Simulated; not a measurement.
# YKFe2O5, PBE: a self-consistent calculation at fixed positions

Program: an electronic-structure code (development build), plane waves with its own PAW datasets. The cell is a known structure type with other elements put in, then strained and with its atoms displaced. It was generated, and needn't be a real material.

## Input

Lengths are in Å, energies in eV and positions fractional. Keys for the starting density, mixing and convergence are left out.

```yaml
crystal:
  lattice:
    - [3.804128, 0.012675, -0.045129]
    - [0.012611, 3.784493, 0.011852]
    - [-0.0868, 0.022912, 7.283478]
  atoms:
    - { symbol: "Y", position: [0.005015, 0.006112, 0.508917] }
    - { symbol: K, position: [0.995584, 0.001728, 0.996986] }
    - { symbol: Fe, position: [0.487128, 0.498596, 0.28199] }
    - { symbol: Fe, position: [0.502158, 0.516225, 0.745323] }
    - { symbol: O, position: [0.493754, 0.504817, 0.995723] }
    - { symbol: O, position: [0.495741, 0.993986, 0.298692] }
    - { symbol: O, position: [0.499818, 0.012962, 0.689468] }
    - { symbol: O, position: [0.995106, 0.498912, 0.317377] }
    - { symbol: O, position: [0.009246, 0.50828, 0.687035] }
kpoints:
  mp_grid: { grid: [5, 5, 3], shift: [0.0, 0.5, 0.0] }
magnetization:
  spin_polarized: false
scf:
  occupations: { method: fermi_dirac }
  lower_state_search: "off"
hamiltonian:
  pseudopotentials: { kind: paw }
  xc: pbe
basis:
  ecutwfc: 420
```

## Result

- Free energy: -17187.9977 eV per cell, -1909.7775 eV per atom (its zero depends on the PAW datasets)
- Energy extrapolated to zero smearing: -17187.8139 eV per cell
- Valence electrons: 82
- k-points at the start of the run: 38
- Spin: not polarised

Electrons near each atom are the smooth valence density's integral over a sphere (radii in Å: Y 1.40, K 1.40, Fe 1.40, O 0.95). The spheres may overlap, only waves up to 11 Å⁻¹ are summed, and the values aren't ionic charges.

| Atom | Electrons |
|---|---|
| Y 1 | 9.09 |
| K 2 | 7.92 |
| Fe 3 | 16.45 |
| Fe 4 | 16.60 |
| O 5 | 5.58 |
| O 6 | 5.70 |
| O 7 | 5.72 |
| O 8 | 5.71 |
| O 9 | 5.72 |

Long-wave Fourier components of the smooth valence density, as its integral over the cell times exp(-iG·r), in electrons:

| h k l | d, Å | Re | Im |
|---|---|---|---|
| 0 0 1 | 7.282 | -7.47 | 1.03 |
| 1 0 0 | 3.803 | -17.5 | -1.37 |
| 0 1 0 | 3.784 | -17.5 | 1.01 |
| 0 0 2 | 3.641 | -21.0 | 3.53 |
| 1 0 -1 | 3.405 | -2.21 | 0.23 |
| 0 1 1 | 3.367 | -2.83 | 0.28 |
| 0 1 -1 | 3.349 | -0.74 | 0.34 |
| 1 0 1 | 3.339 | -3.80 | 0.63 |
| 1 1 0 | 2.692 | 17.8 | -0.11 |
| 1 -1 0 | 2.674 | 17.7 | 1.83 |
| 1 0 -2 | 2.662 | 25.7 | 4.09 |
| 0 1 2 | 2.632 | 24.0 | -5.79 |
| 0 1 -2 | 2.615 | 24.1 | 3.58 |
| 1 0 2 | 2.599 | 25.4 | -2.76 |

This state isn't known to be the ground state.
